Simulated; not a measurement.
# Tl2Au2As2Se6, a composed functional: a self-consistent calculation at fixed positions

Program: an electronic-structure code (development build), plane waves with its own PAW datasets. The cell is a known structure type with other elements put in, at an estimated volume, with no exact symmetry. It was generated, and needn't be a real material.

## Input

Lengths are in Å, energies in eV and positions fractional. Keys for the starting density, mixing and convergence are left out.

```yaml
crystal:
  lattice:
    - [6.28196802, 3.65023481, 0.07509277]
    - [6.19259428, -3.49761015, 0.07472287]
    - [-2.10649909, -3.59844374, -7.32111449]
  atoms:
    - { symbol: Tl, position: [0.071832, 0.255491, 0.783269] }
    - { symbol: Tl, position: [0.946886, 0.723628, 0.230789] }
    - { symbol: Au, position: [0.205141, 0.776825, 0.982149] }
    - { symbol: Au, position: [0.757586, 0.22997, 0.007505] }
    - { symbol: As, position: [0.391991, 0.022377, 0.365719] }
    - { symbol: As, position: [0.629966, 0.976502, 0.631607] }
    - { symbol: Se, position: [0.402367, 0.218672, 0.177333] }
    - { symbol: Se, position: [0.573807, 0.75851, 0.823398] }
    - { symbol: Se, position: [0.975292, 0.785082, 0.656683] }
    - { symbol: Se, position: [0.558544, 0.673543, 0.325175] }
    - { symbol: Se, position: [0.994541, 0.21116, 0.313577] }
    - { symbol: Se, position: [0.473435, 0.316027, 0.673342] }
kpoints:
  mp_grid: { grid: [4, 3, 3], shift: [0.5, 0.5, 0.5] }
magnetization:
  spin_polarized: false
scf:
  occupations: { method: fermi_dirac }
  lower_state_search: "off"
hamiltonian:
  pseudopotentials: { kind: paw }
  xc:
    exchange: { pbe: { weight: 1.0, kappa: 1.047, mu: 0.1663 } }
    correlation: pbe
basis:
  ecutwfc: 420
```

## Result

- Free energy: -91167.6664 eV per cell, -7597.3055 eV per atom (its zero depends on the PAW datasets)
- Energy extrapolated to zero smearing: -91167.6622 eV per cell
- Valence electrons: 190
- k-points at the start of the run: 18
- Spin: not polarised

Electrons near each atom are the smooth valence density's integral over a sphere (radii in Å: Tl 1.40, Au 1.40, As 1.40, Se 1.40). The spheres may overlap, only waves up to 11 Å⁻¹ are summed, and the values aren't ionic charges.

| Atom | Electrons |
|---|---|
| Tl 1 | 11.14 |
| Tl 2 | 11.13 |
| Au 3 | 17.73 |
| Au 4 | 17.86 |
| As 5 | 14.98 |
| As 6 | 15.07 |
| Se 7 | 15.10 |
| Se 8 | 14.83 |
| Se 9 | 15.32 |
| Se 10 | 15.05 |
| Se 11 | 15.17 |
| Se 12 | 15.17 |

Long-wave Fourier components of the smooth valence density, as its integral over the cell times exp(-iG·r), in electrons:

| h k l | d, Å | Re | Im |
|---|---|---|---|
| 0 0 1 | 7.296 | 5.51 | -0.62 |
| 1 0 -1 | 6.033 | 20.5 | -2.14 |
| 1 1 0 | 5.982 | -6.33 | 2.04 |
| 0 1 0 | 5.915 | 26.6 | -0.19 |
| 1 1 -1 | 5.441 | 54.3 | -6.19 |
| 1 0 0 | 5.428 | -17.5 | 4.38 |
| 0 1 1 | 5.340 | -19.8 | -3.15 |
| 1 0 -2 | 4.131 | -3.75 | 1.84 |
| 0 1 -1 | 4.094 | 3.50 | -2.42 |
| 1 1 1 | 4.093 | 8.68 | 1.30 |
| 0 0 2 | 3.648 | -33.0 | 0.52 |
| 2 1 -1 | 3.633 | -13.4 | 13.3 |
| 1 1 -2 | 3.599 | -30.9 | 4.41 |
| 1 0 1 | 3.581 | -1.69 | -5.29 |

This state isn't known to be the ground state.
